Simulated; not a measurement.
# NCs2W, r2SCAN: a self-consistent calculation at fixed positions

Program: an electronic-structure code (development build), plane waves with its own PAW datasets. The cell is a known structure type with other elements put in, at an estimated volume. It was generated, and needn't be a real material.

## Input

Lengths are in Å, energies in eV and positions fractional. Keys for the starting density, mixing and convergence are left out.

```yaml
crystal:
  lattice:
    - [4.48408571, 0.0, 0.0]
    - [-2.24204285, 3.8833341, 0.0]
    - [0.0, -2.58888603, 7.60824473]
  atoms:
    - { symbol: "N", position: [0.5, 0.0, 0.5] }
    - { symbol: Cs, position: [0.24004, 0.48008, 0.72012] }
    - { symbol: Cs, position: [0.75996, 0.51992, 0.27988] }
    - { symbol: W, position: [0.0, 0.0, 0.0] }
kpoints:
  mp_grid: { grid: [5, 5, 3], shift: [0.0, 0.5, 0.5] }
magnetization:
  spin_polarized: false
scf:
  occupations: { method: gaussian, width: 0.0145 }
  lower_state_search: "off"
hamiltonian:
  pseudopotentials: { kind: paw }
  xc: r2scan
basis:
  ecutwfc: 500
```

## Result

- Free energy: -22141.7762 eV per cell, -5535.4440 eV per atom (its zero depends on the PAW datasets)
- Energy extrapolated to zero smearing: -22141.7755 eV per cell
- Valence electrons: 37
- k-points at the start of the run: 24
- Spin: not polarised

Electrons near each atom are the smooth valence density's integral over a sphere (radii in Å: N 1.02, Cs 1.40, W 1.40). The spheres may overlap, only waves up to 11 Å⁻¹ are summed, and the values aren't ionic charges.

| Atom | Electrons |
|---|---|
| N 1 | 4.34 |
| Cs 2 | 6.68 |
| Cs 3 | 6.68 |
| W 4 | 11.96 |

Long-wave Fourier components of the smooth valence density, as its integral over the cell times exp(-iG·r), in electrons:

| h k l | d, Å | Re | Im |
|---|---|---|---|
| 0 0 1 | 7.608 | 4.87 | 0.00 |
| 1 0 0 | 3.828 | 5.59 | 0.00 |
| 0 1 -1 | 3.828 | 5.57 | 0.00 |
| 1 -1 0 | 3.828 | 5.59 | 0.00 |
| 0 0 2 | 3.804 | 5.02 | 0.00 |
| 1 0 -1 | 3.676 | 4.56 | 0.00 |
| 0 1 0 | 3.676 | 4.55 | 0.00 |
| 1 -1 1 | 3.676 | 4.56 | 0.00 |
| 1 0 1 | 3.210 | 17.9 | 0.00 |
| 0 1 -2 | 3.210 | 17.8 | 0.00 |
| 1 -1 -1 | 3.210 | 17.9 | 0.00 |
| 0 1 1 | 2.958 | 5.58 | 0.00 |
| 1 0 -2 | 2.958 | 5.59 | 0.00 |
| 1 -1 2 | 2.958 | 5.59 | 0.00 |

This state isn't known to be the ground state.
